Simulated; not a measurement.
# OC2SSiH5, r2SCAN: a self-consistent calculation at fixed positions

Program: an electronic-structure code (development build), plane waves with its own PAW datasets. The system is an isolated atom, molecule or cluster in a periodic box.

## Input

Lengths are in Å, energies in eV and positions fractional. Keys for the starting density, mixing and convergence are left out.

```yaml
crystal:
  lattice:
    - [12.043701, 0.0, 0.0]
    - [0.0, 13.485345, 0.0]
    - [0.0, 0.0, 14.727271]
  atoms:
    - { symbol: O, position: [0.595075543, 0.435584954, 0.368084035] }
    - { symbol: C, position: [0.48800714, 0.440505993, 0.410849552] }
    - { symbol: C, position: [0.490638184, 0.519296676, 0.486320537] }
    - { symbol: S, position: [0.493118837, 0.631238962, 0.460604372] }
    - { symbol: Si, position: [0.506685707, 0.478741541, 0.607110377], spin: 1.0 }
    - { symbol: H, position: [0.600082446, 0.371222632, 0.343914957] }
    - { symbol: H, position: [0.427057563, 0.458643667, 0.362110204] }
    - { symbol: H, position: [0.46764761, 0.368761038, 0.439873615] }
    - { symbol: H, position: [0.399917554, 0.46640635, 0.647021539] }
    - { symbol: H, position: [0.566858078, 0.552940719, 0.656085043] }
kpoints:
  mp_grid: { grid: [1, 1, 1], shift: [0.0, 0.0, 0.0] }
magnetization:
  spin_polarized: true
scf:
  occupations: { method: fermi_dirac, width: 0.0528 }
hamiltonian:
  pseudopotentials: { kind: paw }
  xc: r2scan
basis:
  ecutwfc: 500
```

## Result

- Free energy: -2692.6787 eV per cell, -269.2679 eV per atom (its zero depends on the PAW datasets)
- Energy extrapolated to zero smearing: -2692.6787 eV per cell
- Valence electrons: 29
- k-points at the start of the run: 1
- Spin: collinear
- Total spin moment of the cell: about 1.0 μB

Electrons near each atom are the smooth valence density's integral over a sphere (radii in Å: O 0.95, C 1.06, S 1.32, Si 1.40, H 0.66). The spheres may overlap, only waves up to 11 Å⁻¹ are summed, and the values aren't ionic charges. The spin moments are the program's own, from other spheres that don't overlap.

| Atom | Electrons | Spin moment, μB |
|---|---|---|
| O 1 | 5.99 | 0.00 |
| C 2 | 4.78 | 0.00 |
| C 3 | 4.39 | 0.01 |
| S 4 | 5.73 | 0.04 |
| Si 5 | 3.91 | 0.05 |
| H 6 | 1.13 | 0.00 |
| H 7 | 0.94 | 0.00 |
| H 8 | 0.90 | 0.00 |
| H 9 | 0.75 | 0.00 |
| H 10 | 0.75 | 0.02 |

Long-wave Fourier components of the smooth valence density, as its integral over the cell times exp(-iG·r), in electrons:

| h k l | d, Å | Re | Im |
|---|---|---|---|
| 0 0 1 | 14.727 | -23.0 | -6.14 |
| 0 1 0 | 13.485 | -24.7 | -0.91 |
| 1 0 0 | 12.044 | -26.2 | 2.55 |
| 0 1 1 | 9.946 | 17.3 | 4.65 |
| 0 1 -1 | 9.946 | 21.5 | -5.21 |
| 1 0 1 | 9.323 | 23.3 | 3.85 |
| 1 0 -1 | 9.323 | 18.7 | -6.72 |
| 1 1 0 | 8.983 | 23.6 | -1.86 |
| 1 -1 0 | 8.983 | 21.0 | -2.67 |
| 1 1 1 | 7.669 | -18.9 | -3.62 |
| 1 1 -1 | 7.669 | -18.2 | 7.35 |
| 1 -1 1 | 7.669 | -20.6 | -2.21 |
| 1 -1 -1 | 7.669 | -13.0 | 3.69 |
| 0 0 2 | 7.364 | 9.53 | 9.49 |

This state isn't known to be the ground state.
